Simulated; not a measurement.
# Pb3Tb, PBE: a self-consistent calculation at fixed positions

Program: an electronic-structure code (development build), plane waves with its own PAW datasets. The cell is strained, with displaced atoms. It was generated, and needn't be a real material.

## Input

Lengths are in Å, energies in eV and positions fractional. Keys for the starting density, mixing and convergence are left out.

```yaml
crystal:
  lattice:
    - [4.968532, 0.000995, 0.001395]
    - [0.000995, 4.968221, -0.001766]
    - [0.001395, -0.001766, 4.969634]
  atoms:
    - { symbol: Pb, position: [0.012221, 0.500783, 0.496359] }
    - { symbol: Pb, position: [0.512422, 0.001551, 0.506997] }
    - { symbol: Pb, position: [0.513622, 0.499755, 0.999935] }
    - { symbol: Tb, position: [0.00121, 0.010764, 0.005815], spin: 6.0 }
kpoints:
  mp_grid: { grid: [4, 4, 4], shift: [0.5, 0.5, 0.5] }
magnetization:
  spin_polarized: true
scf:
  occupations: { method: fermi_dirac }
hamiltonian:
  pseudopotentials: { kind: paw }
  xc: pbe
basis:
  ecutwfc: 420
```

## Result

- Free energy: -45664.4228 eV per cell, -11416.1057 eV per atom (its zero depends on the PAW datasets)
- Energy extrapolated to zero smearing: -45664.2946 eV per cell
- Valence electrons: 61
- k-points at the start of the run: 32
- Spin: collinear
- Total spin moment of the cell: about 5.7 μB

Electrons near each atom are the smooth valence density's integral over a sphere (radii in Å: Pb 1.40, Tb 1.40). The spheres may overlap, only waves up to 11 Å⁻¹ are summed, and the values aren't ionic charges. The spin moments are the program's own, from other spheres that don't overlap.

| Atom | Electrons | Spin moment, μB |
|---|---|---|
| Pb 1 | 12.01 | -0.01 |
| Pb 2 | 12.01 | -0.01 |
| Pb 3 | 12.02 | -0.01 |
| Tb 4 | 16.69 | 5.70 |

Long-wave Fourier components of the smooth valence density, as its integral over the cell times exp(-iG·r), in electrons:

| h k l | d, Å | Re | Im |
|---|---|---|---|
| 0 0 1 | 4.970 | 4.44 | -0.33 |
| 1 0 0 | 4.968 | 4.47 | 0.83 |
| 0 1 0 | 4.968 | 4.40 | -1.11 |
| 0 1 -1 | 3.515 | 4.12 | -0.95 |
| 1 0 1 | 3.515 | 4.09 | -0.41 |
| 1 1 0 | 3.514 | 4.12 | -0.22 |
| 1 0 -1 | 3.513 | 4.18 | 1.69 |
| 1 -1 0 | 3.513 | 4.11 | 1.25 |
| 0 1 1 | 3.512 | 4.06 | -0.74 |
| 1 -1 1 | 2.870 | 32.4 | -1.49 |
| 1 1 -1 | 2.869 | 32.4 | -2.08 |
| 1 1 1 | 2.869 | 32.3 | -3.19 |
| 1 -1 -1 | 2.867 | 32.3 | -0.38 |
| 0 0 2 | 2.485 | 27.6 | -0.96 |

This state isn't known to be the ground state. An open f shell has many self-consistent states, and a run often ends in a higher one.
